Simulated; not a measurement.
# Tl2Sm2, PBEsol: a self-consistent calculation at fixed positions

Program: an electronic-structure code (development build), plane waves with its own PAW datasets. The cell matches entry 1527289 of the Crystallography Open Database, at 1.015 times its volume per atom.

## Input

Lengths are in Å, energies in eV and positions fractional. Keys for the starting density, mixing and convergence are left out.

```yaml
crystal:
  lattice:
    - [3.8495852, 3.8495852, 0.0]
    - [0.0, 3.8495852, 3.8495852]
    - [3.8495852, 0.0, 3.8495852]
  atoms:
    - { symbol: Tl, position: [0.25, 0.25, 0.25] }
    - { symbol: Tl, position: [0.75, 0.75, 0.75] }
    - { symbol: Sm, position: [0.0, 0.0, 0.0], spin: 5, spin_axis: [1.0, 0.0, 0.0] }
    - { symbol: Sm, position: [0.5, 0.5, 0.5], spin: 5, spin_axis: [-0.5, 0.86602, 0.0] }
kpoints:
  mp_grid: { grid: [4, 4, 4], shift: [0.0, 0.0, 0.0] }
magnetization:
  noncollinear: true
  spin_orbit: false
scf:
  occupations: { method: methfessel_paxton, width: 0.2553 }
hamiltonian:
  pseudopotentials: { kind: paw }
  xc: pbesol
basis:
  ecutwfc: 420
```

## Result

- Free energy: -38882.5975 eV per cell, -9720.6494 eV per atom (its zero depends on the PAW datasets)
- Energy extrapolated to zero smearing: -38882.5870 eV per cell
- Valence electrons: 58
- k-points at the start of the run: 8
- Spin: spinor wavefunctions
- Total spin moment of the cell: about (0.0, 0.0, 0.0) μB

Electrons near each atom are the smooth valence density's integral over a sphere (radii in Å: Tl 1.40, Sm 1.40). The spheres may overlap, only waves up to 11 Å⁻¹ are summed, and the values aren't ionic charges. The spin moments are the program's own, under a smooth weight round each atom that overlaps its neighbours', so an atom can show some of a neighbour's spin and they needn't add up to the total.

| Atom | Electrons | Spin moment (x, y, z), μB |
|---|---|---|
| Tl 1 | 11.40 | 0.00, 0.00, 0.00 |
| Tl 2 | 11.40 | 0.00, 0.00, 0.00 |
| Sm 3 | 13.75 | 4.63, -2.68, 0.00 |
| Sm 4 | 13.75 | -4.64, 2.67, 0.00 |

Long-wave Fourier components of the smooth valence density, as its integral over the cell times exp(-iG·r), in electrons:

| h k l | d, Å | Re | Im |
|---|---|---|---|
| 0 1 1 | 3.850 | 3.94 | 0.00 |
| 1 0 1 | 3.850 | 3.94 | 0.00 |
| 1 1 0 | 3.850 | 3.94 | 0.00 |
| 0 1 -1 | 2.722 | 28.1 | 0.00 |
| 1 0 -1 | 2.722 | 28.1 | 0.00 |
| 1 1 2 | 2.722 | 28.1 | 0.00 |
| 1 2 1 | 2.722 | 28.1 | 0.00 |
| 1 -1 0 | 2.722 | 28.1 | 0.00 |
| 2 1 1 | 2.722 | 28.1 | 0.00 |
| 0 0 2 | 2.223 | 3.49 | 0.00 |
| 0 2 0 | 2.223 | 3.49 | 0.00 |
| 2 0 0 | 2.223 | 3.49 | 0.00 |
| 2 2 2 | 2.223 | 3.49 | 0.00 |
| 0 2 2 | 1.925 | 16.7 | 0.00 |

A later search on this cell and these settings reached a state 9.1 meV per atom lower, so the state above isn't the ground state. An open f shell has many self-consistent states, and a run often ends in a higher one.
